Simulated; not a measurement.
# KF6, a composed functional: a self-consistent calculation at fixed positions

Program: an electronic-structure code (development build), plane waves with its own PAW datasets. The system is an isolated atom, molecule or cluster in a periodic box.

## Input

Lengths are in Å, energies in eV and positions fractional. Keys for the starting density, mixing and convergence are left out.

```yaml
crystal:
  lattice:
    - [11.534936, 0.0, 0.0]
    - [0.0, 12.466452, 0.0]
    - [0.0, 0.0, 11.345657]
  atoms:
    - { symbol: K, position: [0.49877163, 0.495895449, 0.507605551] }
    - { symbol: F, position: [0.639117748, 0.566544984, 0.663098497] }
    - { symbol: F, position: [0.66862679, 0.500447973, 0.353113246] }
    - { symbol: F, position: [0.374331545, 0.420965165, 0.336901503] }
    - { symbol: F, position: [0.33137321, 0.48348189, 0.640765063] }
    - { symbol: F, position: [0.444828012, 0.693387613, 0.446848677] }
    - { symbol: F, position: [0.566096812, 0.306612387, 0.558162314] }
kpoints:
  mp_grid: { grid: [1, 1, 1], shift: [0.0, 0.0, 0.0] }
magnetization:
  spin_polarized: false
scf:
  occupations: { method: fermi_dirac }
  lower_state_search: "off"
hamiltonian:
  pseudopotentials: { kind: paw }
  xc: { exchange: pbe, correlation: pbe }
basis:
  ecutwfc: 420
```

## Result

- Free energy: -6370.1372 eV per cell, -910.0196 eV per atom (its zero depends on the PAW datasets)
- Energy extrapolated to zero smearing: -6369.4739 eV per cell
- Valence electrons: 51
- k-points at the start of the run: 1
- Spin: not polarised

Electrons near each atom are the smooth valence density's integral over a sphere (radii in Å: K 1.40, F 0.96). The spheres may overlap, only waves up to 11 Å⁻¹ are summed, and the values aren't ionic charges.

| Atom | Electrons |
|---|---|
| K 1 | 7.86 |
| F 2 | 6.33 |
| F 3 | 6.32 |
| F 4 | 6.32 |
| F 5 | 6.34 |
| F 6 | 6.32 |
| F 7 | 6.33 |

Long-wave Fourier components of the smooth valence density, as its integral over the cell times exp(-iG·r), in electrons:

| h k l | d, Å | Re | Im |
|---|---|---|---|
| 0 1 0 | 12.466 | -39.4 | -1.41 |
| 1 0 0 | 11.535 | -37.1 | 0.77 |
| 0 0 1 | 11.346 | -36.9 | 0.44 |
| 1 1 0 | 8.467 | 26.8 | 0.25 |
| 1 -1 0 | 8.467 | 27.4 | -1.53 |
| 0 1 1 | 8.391 | 26.8 | 0.35 |
| 0 1 -1 | 8.391 | 27.2 | 1.29 |
| 1 0 1 | 8.089 | 27.5 | -0.40 |
| 1 0 -1 | 8.089 | 29.5 | -0.28 |
| 1 1 1 | 6.785 | -23.3 | -0.24 |
| 1 1 -1 | 6.785 | -19.7 | -0.31 |
| 1 -1 1 | 6.785 | -18.2 | 0.86 |
| 1 -1 -1 | 6.785 | -18.0 | 0.40 |
| 0 2 0 | 6.233 | 18.5 | 2.34 |

This state isn't known to be the ground state.
